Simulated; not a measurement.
# DyErTe2, PBE +U: a self-consistent calculation at fixed positions

Program: an electronic-structure code (development build), plane waves with its own PAW datasets. The cell is a known structure type with other elements put in, at an estimated volume. It was generated, and needn't be a real material.

## Input

Lengths are in Å, energies in eV and positions fractional. Keys for the starting density, mixing and convergence are left out.

```yaml
crystal:
  lattice:
    - [2.17569577, 3.76841318, 0.0]
    - [-2.17569577, 3.76841318, 0.0]
    - [0.0, -2.51227174, 7.98248286]
  atoms:
    - { symbol: Dy, position: [0.5, 0.5, 0.5], spin: 5.0 }
    - { symbol: Er, position: [0.0, 0.0, 0.0], spin: -3.0 }
    - { symbol: Te, position: [0.26353, 0.26353, 0.79059] }
    - { symbol: Te, position: [0.73647, 0.73647, 0.20941] }
kpoints:
  mp_grid: { grid: [5, 5, 3], shift: [0.0, 0.0, 0.0] }
magnetization:
  spin_polarized: true
scf:
  occupations: { method: fermi_dirac }
hamiltonian:
  pseudopotentials: { kind: paw }
  xc: pbe
  hubbard:
    projectors: all-electron-ortho-atomic
    sites:
      - { species: Dy, l: f, u_eff: 4.85 }
      - { species: Er, l: f, u_eff: 4.51 }
basis:
  ecutwfc: 420
```

## Result

- Free energy: -36656.9443 eV per cell, -9164.2361 eV per atom (its zero depends on the PAW datasets)
- Energy extrapolated to zero smearing: -36656.9085 eV per cell
- Valence electrons: 74
- k-points at the start of the run: 38 (the crystal's symmetry wasn't imposed)
- Spin: collinear
- Total spin moment of the cell: about 1.8 μB

Electrons near each atom are the smooth valence density's integral over a sphere (radii in Å: Dy 1.40, Er 1.40, Te 1.40). The spheres may overlap, only waves up to 11 Å⁻¹ are summed, and the values aren't ionic charges. The spin moments are the program's own, from other spheres that don't overlap.

| Atom | Electrons | Spin moment, μB |
|---|---|---|
| Dy 1 | 17.83 | 4.06 |
| Er 2 | 20.06 | -2.25 |
| Te 3 | 14.26 | -0.01 |
| Te 4 | 14.26 | -0.01 |

Long-wave Fourier components of the smooth valence density, as its integral over the cell times exp(-iG·r), in electrons:

| h k l | d, Å | Re | Im |
|---|---|---|---|
| 0 0 1 | 7.982 | 9.48 | 0.00 |
| 0 0 2 | 3.991 | 11.5 | 0.00 |
| 0 1 0 | 3.723 | 0.03 | 0.00 |
| 1 0 0 | 3.723 | 0.03 | 0.00 |
| 1 1 -1 | 3.723 | 0.03 | 0.00 |
| 0 1 -1 | 3.595 | 8.93 | 0.00 |
| 1 0 -1 | 3.595 | 8.94 | 0.00 |
| 1 1 0 | 3.595 | 8.94 | 0.00 |
| 0 1 1 | 3.189 | 47.1 | 0.00 |
| 1 0 1 | 3.189 | 47.2 | 0.00 |
| 1 1 -2 | 3.189 | 47.2 | 0.00 |
| 1 1 1 | 2.962 | -5.87 | 0.00 |
| 0 1 -2 | 2.962 | -5.87 | 0.00 |
| 1 0 -2 | 2.962 | -5.87 | 0.00 |

This state isn't known to be the ground state. An open f shell has many self-consistent states, and a run often ends in a higher one.
